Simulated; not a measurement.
# GeCsI3, r2SCAN: a self-consistent calculation at fixed positions

Program: an electronic-structure code (development build), plane waves with its own PAW datasets. The cell is a known structure type with other elements put in, at an estimated volume, with no exact symmetry. It was generated, and needn't be a real material.

## Input

Lengths are in Å, energies in eV and positions fractional. Keys for the starting density, mixing and convergence are left out.

```yaml
crystal:
  lattice:
    - [6.17930798, 0.11716235, 0.04502804]
    - [0.11716235, 6.35311707, -0.05073037]
    - [0.04502804, -0.05073037, 6.2135452]
  atoms:
    - { symbol: Ge, position: [0.057154, 0.979082, 0.012289] }
    - { symbol: Cs, position: [0.496334, 0.529847, 0.482506] }
    - { symbol: I, position: [0.505372, 0.017372, 0.003245] }
    - { symbol: I, position: [0.000689, 0.587798, 0.025996] }
    - { symbol: I, position: [0.100503, 0.977964, 0.482945] }
kpoints:
  mp_grid: { grid: [3, 3, 3], shift: [0.5, 0.5, 0.5] }
magnetization:
  spin_polarized: false
scf:
  occupations: { method: fermi_dirac }
  lower_state_search: "off"
hamiltonian:
  pseudopotentials: { kind: paw }
  xc: r2scan
basis:
  ecutwfc: 500
```

## Result

- Free energy: -32577.0659 eV per cell, -6515.4132 eV per atom (its zero depends on the PAW datasets)
- Energy extrapolated to zero smearing: -32577.0659 eV per cell
- Valence electrons: 74
- k-points at the start of the run: 14
- Spin: not polarised

Electrons near each atom are the smooth valence density's integral over a sphere (radii in Å: Ge 1.40, Cs 1.40, I 1.40). The spheres may overlap, only waves up to 11 Å⁻¹ are summed, and the values aren't ionic charges.

| Atom | Electrons |
|---|---|
| Ge 1 | 12.58 |
| Cs 2 | 6.67 |
| I 3 | 15.09 |
| I 4 | 15.15 |
| I 5 | 15.10 |

Long-wave Fourier components of the smooth valence density, as its integral over the cell times exp(-iG·r), in electrons:

| h k l | d, Å | Re | Im |
|---|---|---|---|
| 0 1 0 | 6.349 | 22.9 | 11.1 |
| 0 0 1 | 6.212 | 20.5 | -5.99 |
| 1 0 0 | 6.176 | 17.0 | -12.9 |
| 1 1 0 | 4.512 | 3.55 | -0.82 |
| 0 1 -1 | 4.478 | 3.79 | 4.20 |
| 1 0 1 | 4.413 | 3.75 | 1.03 |
| 0 1 1 | 4.404 | 6.78 | 3.89 |
| 1 0 -1 | 4.347 | 6.03 | 7.43 |
| 1 -1 0 | 4.346 | 0.17 | -21.0 |
| 1 1 -1 | 3.652 | -25.8 | 12.1 |
| 1 1 1 | 3.650 | -25.4 | 11.1 |
| 1 -1 1 | 3.598 | -26.6 | -4.71 |
| 1 -1 -1 | 3.525 | -21.8 | -4.27 |
| 0 2 0 | 3.175 | 37.8 | -7.69 |

This state isn't known to be the ground state.
